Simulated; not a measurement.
# Ga2Cu, r2SCAN: a self-consistent calculation at fixed positions

Program: an electronic-structure code (development build), plane waves with its own PAW datasets. The cell matches entry 1524302 of the Crystallography Open Database, at 1.046 times its volume per atom.

## Input

Lengths are in Å, energies in eV and positions fractional. Keys for the starting density, mixing and convergence are left out.

```yaml
crystal:
  lattice:
    - [2.872754, 0.0, 0.0]
    - [0.0, 2.872754, 0.0]
    - [0.0, 0.0, 5.927211]
  atoms:
    - { symbol: Ga, position: [0.5, 0.5, 0.295] }
    - { symbol: Ga, position: [0.5, 0.5, 0.705] }
    - { symbol: Cu, position: [0.0, 0.0, 0.0] }
kpoints:
  mp_grid: { grid: [6, 6, 3], shift: [0.0, 0.0, 0.5] }
magnetization:
  spin_polarized: false
scf:
  occupations: { method: cold, width: 0.1407 }
  lower_state_search: "off"
hamiltonian:
  pseudopotentials: { kind: paw }
  xc: r2scan
basis:
  ecutwfc: 500
```

## Result

- Free energy: -14211.8334 eV per cell, -4737.2778 eV per atom (its zero depends on the PAW datasets)
- Energy extrapolated to zero smearing: -14211.8347 eV per cell
- Valence electrons: 45
- k-points at the start of the run: 20
- Spin: not polarised

Electrons near each atom are the smooth valence density's integral over a sphere (radii in Å: Ga 1.40, Cu 1.40). The spheres may overlap, only waves up to 11 Å⁻¹ are summed, and the values aren't ionic charges.

| Atom | Electrons |
|---|---|
| Ga 1 | 12.01 |
| Ga 2 | 12.01 |
| Cu 3 | 18.52 |

Long-wave Fourier components of the smooth valence density, as its integral over the cell times exp(-iG·r), in electrons:

| h k l | d, Å | Re | Im |
|---|---|---|---|
| 0 0 1 | 5.927 | 11.1 | 0.00 |
| 0 0 2 | 2.964 | -0.67 | 0.00 |
| 0 1 0 | 2.873 | -3.44 | 0.00 |
| 1 0 0 | 2.873 | -3.44 | 0.00 |
| 0 1 1 | 2.585 | 18.2 | 0.00 |
| 0 1 -1 | 2.585 | 18.2 | 0.00 |
| 1 0 1 | 2.585 | 18.2 | 0.00 |
| 1 0 -1 | 2.585 | 18.2 | 0.00 |
| 0 1 2 | 2.063 | 23.6 | 0.00 |
| 0 1 -2 | 2.063 | 23.6 | 0.00 |
| 1 0 2 | 2.063 | 23.6 | 0.00 |
| 1 0 -2 | 2.063 | 23.6 | 0.00 |
| 1 1 0 | 2.031 | 25.5 | 0.00 |
| 1 -1 0 | 2.031 | 25.5 | 0.00 |

This state isn't known to be the ground state.
